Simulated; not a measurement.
# LaO6MoBa2, r2SCAN +U: a self-consistent calculation at fixed positions

Program: an electronic-structure code (development build), plane waves with its own PAW datasets. The cell is a known structure type with other elements put in, at an estimated volume. It was generated, and needn't be a real material.

## Input

Lengths are in Å, energies in eV and positions fractional. Keys for the starting density, mixing and convergence are left out.

```yaml
crystal:
  lattice:
    - [0.0, 6.05351729, 0.0]
    - [6.05351729, 0.0, 0.0]
    - [3.02675864, 3.02675864, -4.29554741]
  atoms:
    - { symbol: La, position: [0.5, 0.5, 0.0] }
    - { symbol: O, position: [0.232, 0.232, 0.536] }
    - { symbol: O, position: [0.768, 0.768, 0.464] }
    - { symbol: Mo, position: [0.0, 0.0, 0.0] }
    - { symbol: Ba, position: [0.75, 0.25, 0.5] }
    - { symbol: Ba, position: [0.25, 0.75, 0.5] }
    - { symbol: O, position: [0.2341, 0.2341, 0.0] }
    - { symbol: O, position: [0.2341, 0.7659, 0.0] }
    - { symbol: O, position: [0.7659, 0.7659, 0.0] }
    - { symbol: O, position: [0.7659, 0.2341, 0.0] }
kpoints:
  mp_grid: { grid: [4, 4, 4], shift: [0.0, 0.0, 0.0] }
magnetization:
  spin_polarized: false
scf:
  occupations: { method: fermi_dirac }
  lower_state_search: "off"
hamiltonian:
  pseudopotentials: { kind: paw }
  xc: r2scan
  hubbard:
    projectors: all-electron-ortho-atomic
    sites: [{ species: Mo, l: d, u: 3.2, j: 0.71 }]
basis:
  ecutwfc: 500
```

## Result

- Free energy: -26583.3157 eV per cell, -2658.3316 eV per atom (its zero depends on the PAW datasets)
- Energy extrapolated to zero smearing: -26583.2437 eV per cell
- Valence electrons: 81
- k-points at the start of the run: 13
- Spin: not polarised

Electrons near each atom are the smooth valence density's integral over a sphere (radii in Å: La 1.40, O 0.95, Mo 1.40, Ba 1.40). The spheres may overlap, only waves up to 11 Å⁻¹ are summed, and the values aren't ionic charges.

| Atom | Electrons |
|---|---|
| La 1 | 8.57 |
| O 2 | 5.73 |
| O 3 | 5.73 |
| Mo 4 | 13.10 |
| Ba 5 | 7.32 |
| Ba 6 | 7.32 |
| O 7 | 5.73 |
| O 8 | 5.73 |
| O 9 | 5.73 |
| O 10 | 5.73 |

Eigenvalues of the Hubbard occupation matrices (for one spin):

- Mo 4 4d: 0.39 0.40 0.41 0.41 0.43

Long-wave Fourier components of the smooth valence density, as the integral over the cell of the density times exp(-iG·r), in electrons:

| h k l | d, Å | Re | Im |
|---|---|---|---|
| 0 1 0 | 4.949 | 6.84 | 0.00 |
| 1 0 0 | 4.949 | 6.84 | 0.00 |
| 0 1 1 | 4.949 | 6.84 | 0.00 |
| 1 0 1 | 4.949 | 6.84 | 0.00 |
| 0 0 1 | 4.295 | 16.2 | 0.00 |
| 1 1 1 | 4.280 | 16.1 | 0.00 |
| 1 -1 0 | 4.280 | 16.1 | 0.00 |
| 1 1 0 | 3.032 | 9.88 | 0.00 |
| 1 -1 1 | 3.032 | 9.88 | 0.00 |
| 1 -1 -1 | 3.032 | 9.88 | 0.00 |
| 1 1 2 | 3.032 | 9.88 | 0.00 |
| 0 2 1 | 3.027 | 9.80 | 0.00 |
| 2 0 1 | 3.027 | 9.80 | 0.00 |
| 0 1 -1 | 2.589 | 2.15 | 0.00 |

This state isn't known to be the ground state.
